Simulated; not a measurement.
# Sb, r2SCAN: a self-consistent calculation at fixed positions

Program: an electronic-structure code (development build), plane waves with its own PAW datasets. The system is an isolated atom, molecule or cluster in a periodic box.

## Input

Lengths are in Å, energies in eV and positions fractional. Keys for the starting density, mixing and convergence are left out.

```yaml
crystal:
  lattice:
    - [10.963815, 0.0, 0.0]
    - [0.0, 10.05578, 0.0]
    - [0.0, 0.0, 10.08776]
  atoms:
    - { symbol: Sb, position: [0.77681, 0.256932, 0.13899] }
kpoints:
  mp_grid: { grid: [1, 1, 1], shift: [0.0, 0.0, 0.0] }
magnetization:
  spin_polarized: false
scf:
  occupations: { method: fermi_dirac }
  lower_state_search: "off"
hamiltonian:
  pseudopotentials: { kind: paw }
  xc: r2scan
basis:
  ecutwfc: 500
```

## Result

- Free energy: -6495.0011 eV per cell, -6495.0011 eV per atom (its zero depends on the PAW datasets)
- Energy extrapolated to zero smearing: -6494.7931 eV per cell
- Valence electrons: 15
- k-points at the start of the run: 1
- Spin: not polarised

Electrons near each atom are the smooth valence density's integral over a sphere (radii in Å: Sb 1.40). The spheres may overlap, only waves up to 11 Å⁻¹ are summed, and the values aren't ionic charges.

| Atom | Electrons |
|---|---|
| Sb 1 | 12.78 |

Long-wave Fourier components of the smooth valence density, as its integral over the cell times exp(-iG·r), in electrons:

| h k l | d, Å | Re | Im |
|---|---|---|---|
| 1 0 0 | 10.964 | 2.39 | 14.0 |
| 0 0 1 | 10.088 | 9.06 | -10.8 |
| 0 1 0 | 10.056 | -0.61 | -14.1 |
| 1 0 1 | 7.423 | 11.6 | 6.78 |
| 1 0 -1 | 7.423 | -8.71 | 10.2 |
| 1 1 0 | 7.411 | 13.1 | -2.83 |
| 1 -1 0 | 7.411 | -13.3 | 1.67 |
| 0 1 1 | 7.122 | -10.6 | -8.10 |
| 0 1 -1 | 7.122 | 9.82 | -8.99 |
| 1 1 1 | 5.972 | 5.93 | -11.2 |
| 1 1 -1 | 5.972 | 10.0 | 7.81 |
| 1 -1 1 | 5.972 | -6.89 | 10.7 |
| 1 -1 -1 | 5.972 | -9.31 | -8.65 |
| 2 0 0 | 5.482 | -11.7 | 4.09 |

This state isn't known to be the ground state.
